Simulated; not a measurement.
# CdK2Br4, PBE: a self-consistent calculation at fixed positions

Program: an electronic-structure code (development build), plane waves with its own PAW datasets. The cell is a known structure type with other elements put in, then strained and with its atoms displaced. It was generated, and needn't be a real material.

## Input

Lengths are in Å, energies in eV and positions fractional. Keys for the starting density, mixing and convergence are left out.

```yaml
crystal:
  lattice:
    - [0.00042, 6.563396, -0.013824]
    - [6.549018, 0.00042, -0.000913]
    - [3.275631, 3.295721, -6.547471]
  atoms:
    - { symbol: Cd, position: [0.997123, 0.006455, 0.960936] }
    - { symbol: K, position: [0.513379, 0.481742, 0.011862] }
    - { symbol: K, position: [0.781435, 0.241518, 0.465083] }
    - { symbol: Br, position: [0.383471, 0.389452, 0.726359] }
    - { symbol: Br, position: [0.604754, 0.133643, 0.252662] }
    - { symbol: Br, position: [0.908614, 0.880758, 0.693842] }
    - { symbol: Br, position: [0.156543, 0.633456, 0.242788] }
kpoints:
  mp_grid: { grid: [3, 3, 3], shift: [0.0, 0.0, 0.0] }
magnetization:
  spin_polarized: false
scf:
  occupations: { method: fermi_dirac }
  lower_state_search: "off"
hamiltonian:
  pseudopotentials: { kind: paw }
  xc: pbe
basis:
  ecutwfc: 420
```

## Result

- Free energy: -22469.5889 eV per cell, -3209.9413 eV per atom (its zero depends on the PAW datasets)
- Energy extrapolated to zero smearing: -22469.5889 eV per cell
- Valence electrons: 66
- k-points at the start of the run: 14
- Spin: not polarised

Electrons near each atom are the smooth valence density's integral over a sphere (radii in Å: Cd 1.40, K 1.40, Br 1.40). The spheres may overlap, only waves up to 11 Å⁻¹ are summed, and the values aren't ionic charges.

| Atom | Electrons |
|---|---|
| Cd 1 | 18.38 |
| K 2 | 8.00 |
| K 3 | 7.98 |
| Br 4 | 6.04 |
| Br 5 | 6.13 |
| Br 6 | 6.07 |
| Br 7 | 6.07 |

Long-wave Fourier components of the smooth valence density, as its integral over the cell times exp(-iG·r), in electrons:

| h k l | d, Å | Re | Im |
|---|---|---|---|
| 0 0 1 | 6.540 | 14.8 | 1.68 |
| 1 0 1 | 5.876 | 8.61 | -0.78 |
| 0 1 1 | 5.857 | 6.75 | 9.41 |
| 1 0 0 | 5.856 | 10.8 | 6.13 |
| 0 1 0 | 5.855 | 10.4 | -8.68 |
| 1 1 1 | 4.636 | 15.9 | 1.55 |
| 1 -1 0 | 4.636 | 16.4 | 0.47 |
| 1 1 2 | 3.788 | 27.3 | -8.07 |
| 1 -1 1 | 3.787 | 24.6 | 19.0 |
| 1 -1 -1 | 3.777 | 23.9 | -22.0 |
| 1 1 0 | 3.777 | 29.5 | 15.1 |
| 1 0 2 | 3.639 | 7.25 | 14.5 |
| 0 1 2 | 3.630 | 12.2 | 1.24 |
| 0 1 -1 | 3.629 | 8.79 | 0.37 |

This state isn't known to be the ground state.
